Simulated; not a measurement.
# NCa3Au, PBE: a self-consistent calculation at fixed positions

Program: an electronic-structure code (development build), plane waves with its own PAW datasets. The cell is a crystal's, with a point defect. It was generated, and needn't be a real material.

## Input

Lengths are in Å, energies in eV and positions fractional. Keys for the starting density, mixing and convergence are left out.

```yaml
crystal:
  lattice:
    - [4.814434, 0.096351, 0.136254]
    - [0.096351, 4.861871, 0.041499]
    - [0.136254, 0.041499, 4.878841]
  atoms:
    - { symbol: "N", position: [0.426381, 0.519402, 0.51615] }
    - { symbol: Ca, position: [0.032576, 0.068749, 0.972958] }
    - { symbol: Ca, position: [0.996966, 0.484287, 0.497793] }
    - { symbol: Au, position: [0.482185, 0.99829, 0.450954] }
    - { symbol: Ca, position: [0.424652, 0.501725, 0.04806] }
kpoints:
  mp_grid: { grid: [4, 4, 4], shift: [0.5, 0.5, 0.5] }
magnetization:
  spin_polarized: false
scf:
  occupations: { method: fermi_dirac }
  lower_state_search: "off"
hamiltonian:
  pseudopotentials: { kind: paw }
  xc: pbe
basis:
  ecutwfc: 420
```

## Result

- Free energy: -18983.7029 eV per cell, -3796.7406 eV per atom (its zero depends on the PAW datasets)
- Energy extrapolated to zero smearing: -18983.6490 eV per cell
- Valence electrons: 54
- k-points at the start of the run: 32
- Spin: not polarised

Electrons near each atom are the smooth valence density's integral over a sphere (radii in Å: N 1.02, Ca 1.40, Au 1.40). The spheres may overlap, only waves up to 11 Å⁻¹ are summed, and the values aren't ionic charges.

| Atom | Electrons |
|---|---|
| N 1 | 4.68 |
| Ca 2 | 8.46 |
| Ca 3 | 8.75 |
| Au 4 | 17.75 |
| Ca 5 | 8.64 |

Long-wave Fourier components of the smooth valence density, as the integral over the cell of the density times exp(-iG·r), in electrons:

| h k l | d, Å | Re | Im |
|---|---|---|---|
| 0 0 1 | 4.873 | -12.3 | -5.48 |
| 0 1 0 | 4.859 | 2.76 | -3.12 |
| 1 0 0 | 4.806 | -11.3 | -8.58 |
| 1 0 1 | 3.521 | 9.45 | 5.32 |
| 1 1 0 | 3.486 | -5.13 | -1.89 |
| 0 1 1 | 3.467 | -2.47 | -3.94 |
| 0 1 -1 | 3.414 | -3.27 | -0.91 |
| 1 -1 0 | 3.352 | -4.42 | 5.45 |
| 1 0 -1 | 3.330 | 10.8 | -6.94 |
| 1 1 1 | 2.906 | 22.6 | 3.09 |
| 1 -1 1 | 2.799 | 22.4 | 5.52 |
| 1 1 -1 | 2.768 | 20.3 | -2.97 |
| 1 -1 -1 | 2.726 | 21.9 | -0.70 |
| 0 0 2 | 2.436 | 23.1 | 3.95 |

This state isn't known to be the ground state.
